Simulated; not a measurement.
# Au4Cu4Sb2, BLYP: a self-consistent calculation at fixed positions

Program: an electronic-structure code (development build), plane waves with its own PAW datasets. The cell is a known structure type with other elements put in, then strained and with its atoms displaced. It was generated, and needn't be a real material.

## Input

Lengths are in Å, energies in eV and positions fractional. Keys for the starting density, mixing and convergence are left out.

```yaml
crystal:
  lattice:
    - [6.070586, -0.104205, -0.044331]
    - [-0.050945, 3.041544, 0.003039]
    - [-2.384548, 0.04849, 8.708423]
  atoms:
    - { symbol: Au, position: [0.282069, 0.256658, 0.975904] }
    - { symbol: Au, position: [0.708011, 0.703998, 0.015832] }
    - { symbol: Cu, position: [0.660856, 0.272792, 0.477832] }
    - { symbol: Cu, position: [0.343386, 0.733479, 0.52249] }
    - { symbol: Sb, position: [0.995272, 0.279977, 0.325648] }
    - { symbol: Sb, position: [0.999835, 0.717486, 0.658904] }
    - { symbol: Au, position: [0.523615, 0.262832, 0.692832] }
    - { symbol: Au, position: [0.494753, 0.767908, 0.310497] }
    - { symbol: Cu, position: [0.911839, 0.26016, 0.890358] }
    - { symbol: Cu, position: [0.129074, 0.693005, 0.106871] }
kpoints:
  mp_grid: { grid: [3, 6, 2], shift: [0.0, 0.0, 0.5] }
magnetization:
  spin_polarized: false
scf:
  occupations: { method: fermi_dirac, width: 0.062 }
  lower_state_search: "off"
hamiltonian:
  pseudopotentials: { kind: paw }
  xc: blyp
basis:
  ecutwfc: 420
```

## Result

- Free energy: -92235.0889 eV per cell, -9223.5089 eV per atom (its zero depends on the PAW datasets)
- Energy extrapolated to zero smearing: -92235.0612 eV per cell
- Valence electrons: 182
- k-points at the start of the run: 18
- Spin: not polarised

Electrons near each atom are the smooth valence density's integral over a sphere (radii in Å: Au 1.40, Cu 1.40, Sb 1.40). The spheres may overlap, only waves up to 11 Å⁻¹ are summed, and the values aren't ionic charges.

| Atom | Electrons |
|---|---|
| Au 1 | 18.27 |
| Au 2 | 18.00 |
| Cu 3 | 19.72 |
| Cu 4 | 19.52 |
| Sb 5 | 13.17 |
| Sb 6 | 13.19 |
| Au 7 | 18.26 |
| Au 8 | 18.33 |
| Cu 9 | 19.38 |
| Cu 10 | 19.40 |

Long-wave Fourier components of the smooth valence density, as its integral over the cell times exp(-iG·r), in electrons:

| h k l | d, Å | Re | Im |
|---|---|---|---|
| 0 0 1 | 8.691 | 0.85 | 0.67 |
| 1 0 0 | 5.841 | -7.24 | -1.18 |
| 1 0 -1 | 5.601 | 39.4 | -5.26 |
| 0 0 2 | 4.345 | 34.4 | 0.92 |
| 1 0 1 | 4.335 | 22.5 | -2.56 |
| 1 0 -2 | 4.052 | 11.2 | -3.15 |
| 1 0 2 | 3.107 | -25.3 | -0.67 |
| 0 1 0 | 3.040 | -16.7 | -1.38 |
| 2 0 -1 | 3.027 | -3.78 | -5.64 |
| 1 0 -3 | 2.931 | -6.89 | -2.08 |
| 2 0 0 | 2.921 | 13.1 | -4.54 |
| 0 0 3 | 2.897 | 19.3 | 3.24 |
| 0 1 1 | 2.871 | 19.3 | -1.07 |
| 0 1 -1 | 2.868 | -25.8 | -2.68 |

This state isn't known to be the ground state.
